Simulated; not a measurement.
# Cr2Cl6, PBE: a self-consistent calculation at fixed positions

Program: an electronic-structure code (development build), plane waves with its own PAW datasets. The cell is a known structure type with other elements put in, at an estimated volume. It was generated, and needn't be a real material. It carries a charge of +2 e.

## Input

Lengths are in Å, energies in eV and positions fractional. Keys for the starting density, mixing and convergence are left out.

```yaml
crystal:
  lattice:
    - [6.096307, 0.0, 0.0]
    - [-3.0481535, 5.27955641, 0.0]
    - [0.0, 0.0, 5.5057048]
  atoms:
    - { symbol: Cr, position: [0.0, 0.0, 0.0] }
    - { symbol: Cr, position: [0.0, 0.0, 0.5] }
    - { symbol: Cl, position: [0.3107, 0.3107, 0.25] }
    - { symbol: Cl, position: [0.0, 0.3107, 0.75] }
    - { symbol: Cl, position: [0.6893, 0.0, 0.25] }
    - { symbol: Cl, position: [0.6893, 0.6893, 0.75] }
    - { symbol: Cl, position: [0.0, 0.6893, 0.25] }
    - { symbol: Cl, position: [0.3107, 0.0, 0.75] }
kpoints:
  mp_grid: { grid: [4, 4, 3], shift: [0.0, 0.0, 0.0] }
magnetization:
  spin_polarized: false
scf:
  occupations: { method: fermi_dirac }
  lower_state_search: "off"
hamiltonian:
  pseudopotentials: { kind: paw }
  xc: pbe
total_charge: 2
basis:
  ecutwfc: 420
```

## Result

- Free energy: -13247.7007 eV per cell, -1655.9626 eV per atom (its zero depends on the PAW datasets)
- Energy extrapolated to zero smearing: -13247.5053 eV per cell
- Valence electrons: 68
- k-points at the start of the run: 8
- Spin: not polarised

Electrons near each atom are the smooth valence density's integral over a sphere (radii in Å: Cr 1.40, Cl 1.28). The spheres may overlap, only waves up to 11 Å⁻¹ are summed, and the values aren't ionic charges.

| Atom | Electrons |
|---|---|
| Cr 1 | 13.38 |
| Cr 2 | 13.38 |
| Cl 3 | 6.06 |
| Cl 4 | 6.06 |
| Cl 5 | 6.06 |
| Cl 6 | 6.06 |
| Cl 7 | 6.06 |
| Cl 8 | 6.06 |

Long-wave Fourier components of the smooth valence density, as the integral over the cell of the density times exp(-iG·r), in electrons:

| h k l | d, Å | Re | Im |
|---|---|---|---|
| 0 1 0 | 5.280 | 26.5 | 0.00 |
| 1 0 0 | 5.280 | 26.5 | 0.00 |
| 1 -1 0 | 5.280 | 26.5 | 0.00 |
| 1 1 0 | 3.048 | 8.51 | 0.00 |
| 1 -2 0 | 3.048 | 8.51 | 0.00 |
| 2 -1 0 | 3.048 | 8.51 | 0.00 |
| 0 0 2 | 2.753 | -0.73 | 0.00 |
| 1 1 1 | 2.667 | 14.3 | 0.00 |
| 1 1 -1 | 2.667 | -14.3 | 0.00 |
| 1 -2 1 | 2.667 | 14.3 | 0.00 |
| 1 -2 -1 | 2.667 | -14.3 | 0.00 |
| 2 -1 1 | 2.667 | -14.3 | 0.00 |
| 2 -1 -1 | 2.667 | 14.3 | 0.00 |
| 0 2 0 | 2.640 | 14.0 | 0.00 |

This state isn't known to be the ground state. Spin polarisation was switched off, and a magnetic state may lie much lower.
